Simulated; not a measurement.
# AuAg, PBE: a self-consistent calculation at fixed positions

Program: an electronic-structure code (development build), plane waves with its own PAW datasets. The cell is a known structure type with other elements put in, at an estimated volume. It was generated, and needn't be a real material.

## Input

Lengths are in Å, energies in eV and positions fractional. Keys for the starting density, mixing and convergence are left out.

```yaml
crystal:
  lattice:
    - [3.251598, 0.0, 0.0]
    - [0.0, 3.251598, 0.0]
    - [0.0, 0.0, 3.251598]
  atoms:
    - { symbol: Au, position: [0.0, 0.0, 0.0] }
    - { symbol: Ag, position: [0.5, 0.5, 0.5] }
kpoints:
  mp_grid: { grid: [6, 6, 6], shift: [0.0, 0.0, 0.0] }
magnetization:
  spin_polarized: false
scf:
  occupations: { method: fermi_dirac }
  lower_state_search: "off"
hamiltonian:
  pseudopotentials: { kind: paw }
  xc: pbe
basis:
  ecutwfc: 420
```

## Result

- Free energy: -20739.9209 eV per cell, -10369.9605 eV per atom (its zero depends on the PAW datasets)
- Energy extrapolated to zero smearing: -20739.9099 eV per cell
- Valence electrons: 38
- k-points at the start of the run: 20
- Spin: not polarised

Electrons near each atom are the smooth valence density's integral over a sphere (radii in Å: Au 1.40, Ag 1.40). The spheres may overlap, only waves up to 11 Å⁻¹ are summed, and the values aren't ionic charges.

| Atom | Electrons |
|---|---|
| Au 1 | 17.84 |
| Ag 2 | 18.14 |

Long-wave Fourier components of the smooth valence density, as the integral over the cell of the density times exp(-iG·r), in electrons:

| h k l | d, Å | Re | Im |
|---|---|---|---|
| 0 0 1 | 3.252 | -0.81 | 0.00 |
| 0 1 0 | 3.252 | -0.81 | 0.00 |
| 1 0 0 | 3.252 | -0.81 | 0.00 |
| 0 1 1 | 2.299 | 18.6 | 0.00 |
| 0 1 -1 | 2.299 | 18.6 | 0.00 |
| 1 0 1 | 2.299 | 18.6 | 0.00 |
| 1 0 -1 | 2.299 | 18.6 | 0.00 |
| 1 1 0 | 2.299 | 18.6 | 0.00 |
| 1 -1 0 | 2.299 | 18.6 | 0.00 |
| 1 1 1 | 1.877 | -1.33 | 0.00 |
| 1 1 -1 | 1.877 | -1.33 | 0.00 |
| 1 -1 1 | 1.877 | -1.33 | 0.00 |
| 1 -1 -1 | 1.877 | -1.33 | 0.00 |
| 0 0 2 | 1.626 | 10.6 | 0.00 |

This state isn't known to be the ground state.
